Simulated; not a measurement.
# Pd2H6Eu2, PBE +U: a self-consistent calculation at fixed positions

Program: an electronic-structure code (development build), plane waves with its own PAW datasets. The cell is strained, with displaced atoms. It was generated, and needn't be a real material.

## Input

Lengths are in Å, energies in eV and positions fractional. Keys for the starting density, mixing and convergence are left out.

```yaml
crystal:
  lattice:
    - [3.765955, -0.04277, -3.606734]
    - [-0.003155, 3.775968, 0.039615]
    - [3.940598, 0.036461, 3.781376]
  atoms:
    - { symbol: Pd, position: [0.99185, 0.029918, 0.013406] }
    - { symbol: Pd, position: [0.475766, 0.015992, 0.506123] }
    - { symbol: H, position: [0.254275, 0.012705, 0.232315] }
    - { symbol: H, position: [0.743082, 0.997884, 0.72419] }
    - { symbol: H, position: [0.019673, 0.509628, 0.995394] }
    - { symbol: H, position: [0.474517, 0.480298, 0.487007] }
    - { symbol: H, position: [0.215698, 0.980528, 0.744125] }
    - { symbol: H, position: [0.758759, 0.000343, 0.233051] }
    - { symbol: Eu, position: [0.989289, 0.482279, 0.499366] }
    - { symbol: Eu, position: [0.489673, 0.503725, 0.965055] }
kpoints:
  mp_grid: { grid: [4, 5, 4], shift: [0.0, 0.5, 0.5] }
magnetization:
  spin_polarized: true
scf:
  occupations: { method: fermi_dirac }
hamiltonian:
  pseudopotentials: { kind: paw }
  xc: pbe
  hubbard:
    projectors: atomic
    sites:
      - { species: Eu, l: f, u_eff: 2.48 }
      - { species: Pd, l: d, u_eff: 0.83 }
basis:
  ecutwfc: 420
```

## Result

- Free energy: -31578.2274 eV per cell, -3157.8227 eV per atom (its zero depends on the PAW datasets)
- Energy extrapolated to zero smearing: -31578.2017 eV per cell
- Valence electrons: 76
- k-points at the start of the run: 40
- Spin: collinear
- Total spin moment of the cell: about 14.1 μB

Electrons near each atom are the smooth valence density's integral over a sphere (radii in Å: Pd 1.40, H 0.66, Eu 1.40). The spheres may overlap, only waves up to 11 Å⁻¹ are summed, and the values aren't ionic charges. The spin moments are the program's own, from other spheres that don't overlap.

| Atom | Electrons | Spin moment, μB |
|---|---|---|
| Pd 1 | 17.61 | 0.00 |
| Pd 2 | 17.54 | 0.00 |
| H 3 | 0.64 | -0.01 |
| H 4 | 0.64 | -0.01 |
| H 5 | 0.65 | -0.01 |
| H 6 | 0.66 | -0.01 |
| H 7 | 0.66 | -0.01 |
| H 8 | 0.68 | -0.01 |
| Eu 9 | 14.88 | 6.68 |
| Eu 10 | 14.87 | 6.66 |

Long-wave Fourier components of the smooth valence density, as its integral over the cell times exp(-iG·r), in electrons:

| h k l | d, Å | Re | Im |
|---|---|---|---|
| 0 0 1 | 5.456 | -0.37 | 2.21 |
| 1 0 0 | 5.209 | 0.33 | -1.75 |
| 1 0 1 | 3.850 | 5.92 | -2.93 |
| 0 1 0 | 3.775 | 5.27 | -4.96 |
| 1 0 -1 | 3.691 | 5.30 | 5.17 |
| 0 1 1 | 3.125 | -0.36 | -2.23 |
| 0 1 -1 | 3.084 | 0.36 | 3.07 |
| 1 -1 0 | 3.081 | 0.12 | 1.26 |
| 1 1 0 | 3.033 | 0.18 | -3.19 |
| 0 0 2 | 2.728 | 37.2 | 0.83 |
| 1 -1 1 | 2.699 | 36.9 | 6.08 |
| 1 1 1 | 2.692 | 36.9 | 1.66 |
| 1 -1 -1 | 2.668 | 36.2 | 4.86 |
| 1 1 -1 | 2.611 | 36.2 | 0.09 |

This state isn't known to be the ground state.
